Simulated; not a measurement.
# LaCo2Si2, r2SCAN: a self-consistent calculation at fixed positions

Program: an electronic-structure code (development build), plane waves with its own PAW datasets. The cell is a known structure type with other elements put in, at an estimated volume. It was generated, and needn't be a real material.

## Input

Lengths are in Å, energies in eV and positions fractional. Keys for the starting density, mixing and convergence are left out.

```yaml
crystal:
  lattice:
    - [0.0, 3.887831, 0.0]
    - [3.887831, 0.0, 0.0]
    - [1.943915, 1.943915, -5.491805]
  atoms:
    - { symbol: La, position: [0.0, 0.0, 0.0] }
    - { symbol: Co, position: [0.75, 0.25, 0.5] }
    - { symbol: Co, position: [0.25, 0.75, 0.5] }
    - { symbol: Si, position: [0.375, 0.375, 0.25] }
    - { symbol: Si, position: [0.625, 0.625, 0.75] }
kpoints:
  mp_grid: { grid: [5, 5, 4], shift: [0.5, 0.5, 0.0] }
magnetization:
  spin_polarized: false
scf:
  occupations: { method: fermi_dirac }
  lower_state_search: "off"
hamiltonian:
  pseudopotentials: { kind: paw }
  xc: r2scan
basis:
  ecutwfc: 500
```

## Result

- Free energy: -17808.5207 eV per cell, -3561.7041 eV per atom (its zero depends on the PAW datasets)
- Energy extrapolated to zero smearing: -17808.4694 eV per cell
- Valence electrons: 53
- k-points at the start of the run: 33
- Spin: not polarised

Electrons near each atom are the smooth valence density's integral over a sphere (radii in Å: La 1.40, Co 1.39, Si 1.40). The spheres may overlap, only waves up to 11 Å⁻¹ are summed, and the values aren't ionic charges.

| Atom | Electrons |
|---|---|
| La 1 | 8.23 |
| Co 2 | 16.85 |
| Co 3 | 16.85 |
| Si 4 | 3.59 |
| Si 5 | 3.59 |

Long-wave Fourier components of the smooth valence density, as its integral over the cell times exp(-iG·r), in electrons:

| h k l | d, Å | Re | Im |
|---|---|---|---|
| 0 0 1 | 5.492 | -23.1 | 0.00 |
| 0 1 0 | 3.665 | 2.98 | 0.00 |
| 1 0 0 | 3.665 | 2.98 | 0.00 |
| 0 1 1 | 3.665 | 2.98 | 0.00 |
| 1 0 1 | 3.665 | 2.98 | 0.00 |
| 1 1 1 | 2.749 | -19.1 | 0.00 |
| 1 -1 0 | 2.749 | -19.1 | 0.00 |
| 0 0 2 | 2.746 | 25.6 | 0.00 |
| 1 0 2 | 2.665 | 4.19 | 0.00 |
| 0 1 2 | 2.665 | 4.19 | 0.00 |
| 0 1 -1 | 2.665 | 4.19 | 0.00 |
| 1 0 -1 | 2.665 | 4.19 | 0.00 |
| 1 1 0 | 2.458 | 25.0 | 0.00 |
| 1 1 2 | 2.458 | 25.0 | 0.00 |

This state isn't known to be the ground state.
